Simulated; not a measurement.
# Te2Ni2Hf7, revPBE: a self-consistent calculation at fixed positions

Program: an electronic-structure code (development build), plane waves with its own PAW datasets. The cell is a known structure type with other elements put in, at an estimated volume. It was generated, and needn't be a real material.

## Input

Lengths are in Å, energies in eV and positions fractional. Keys for the starting density, mixing and convergence are left out.

```yaml
crystal:
  lattice:
    - [-1.838973, 7.268399, 4.517576]
    - [3.677947, 0.0, 0.0]
    - [1.838973, 7.268399, -4.517576]
  atoms:
    - { symbol: Te, position: [0.3389, 0.3389, 0.6611] }
    - { symbol: Ni, position: [0.3048, 0.0684, 0.168] }
    - { symbol: Ni, position: [0.832, 0.0684, 0.6952] }
    - { symbol: Te, position: [0.7335, 0.2335, 0.2665] }
    - { symbol: Hf, position: [0.0855, 0.7312, 0.6231] }
    - { symbol: Hf, position: [0.3769, 0.7312, 0.9145] }
    - { symbol: Hf, position: [0.0, 0.0, 0.0] }
    - { symbol: Hf, position: [0.716, 0.5823, 0.5514] }
    - { symbol: Hf, position: [0.4486, 0.5823, 0.284] }
    - { symbol: Hf, position: [0.6907, 0.376, 0.9387] }
    - { symbol: Hf, position: [0.0613, 0.376, 0.3093] }
kpoints:
  mp_grid: { grid: [3, 5, 3], shift: [0.5, 0.5, 0.5] }
magnetization:
  spin_polarized: false
scf:
  occupations: { method: fermi_dirac, width: 0.1441 }
  lower_state_search: "off"
hamiltonian:
  pseudopotentials: { kind: paw }
  xc: revpbe
basis:
  ecutwfc: 420
```

## Result

- Free energy: -135775.1892 eV per cell, -12343.1990 eV per atom (its zero depends on the PAW datasets)
- Energy extrapolated to zero smearing: -135774.8292 eV per cell
- Valence electrons: 250
- k-points at the start of the run: 16
- Spin: not polarised

Electrons near each atom are the smooth valence density's integral over a sphere (radii in Å: Te 1.40, Ni 1.38, Hf 1.40). The spheres may overlap, only waves up to 11 Å⁻¹ are summed, and the values aren't ionic charges.

| Atom | Electrons |
|---|---|
| Te 1 | 14.34 |
| Ni 2 | 17.85 |
| Ni 3 | 17.85 |
| Te 4 | 14.33 |
| Hf 5 | 23.82 |
| Hf 6 | 23.82 |
| Hf 7 | 23.72 |
| Hf 8 | 23.93 |
| Hf 9 | 23.93 |
| Hf 10 | 23.88 |
| Hf 11 | 23.88 |

Long-wave Fourier components of the smooth valence density, as its integral over the cell times exp(-iG·r), in electrons:

| h k l | d, Å | Re | Im |
|---|---|---|---|
| 0 0 1 | 7.674 | 6.70 | -1.02 |
| 1 0 0 | 7.674 | 6.70 | 1.02 |
| 1 0 1 | 7.268 | -31.7 | 0.00 |
| 1 0 -1 | 4.518 | 5.51 | -19.4 |
| 2 0 1 | 4.270 | 3.17 | -1.10 |
| 1 0 2 | 4.270 | 3.17 | 1.10 |
| 0 0 2 | 3.837 | -7.95 | -9.05 |
| 2 0 0 | 3.837 | -7.95 | 9.05 |
| 2 0 2 | 3.634 | -4.64 | 0.00 |
| 0 1 1 | 3.566 | 8.72 | 0.00 |
| 1 -1 0 | 3.566 | 8.72 | 0.00 |
| 0 1 0 | 3.406 | -23.2 | -1.65 |
| 1 -1 -1 | 3.406 | -23.2 | -1.65 |
| 1 1 1 | 3.085 | 10.5 | -0.25 |

This state isn't known to be the ground state.
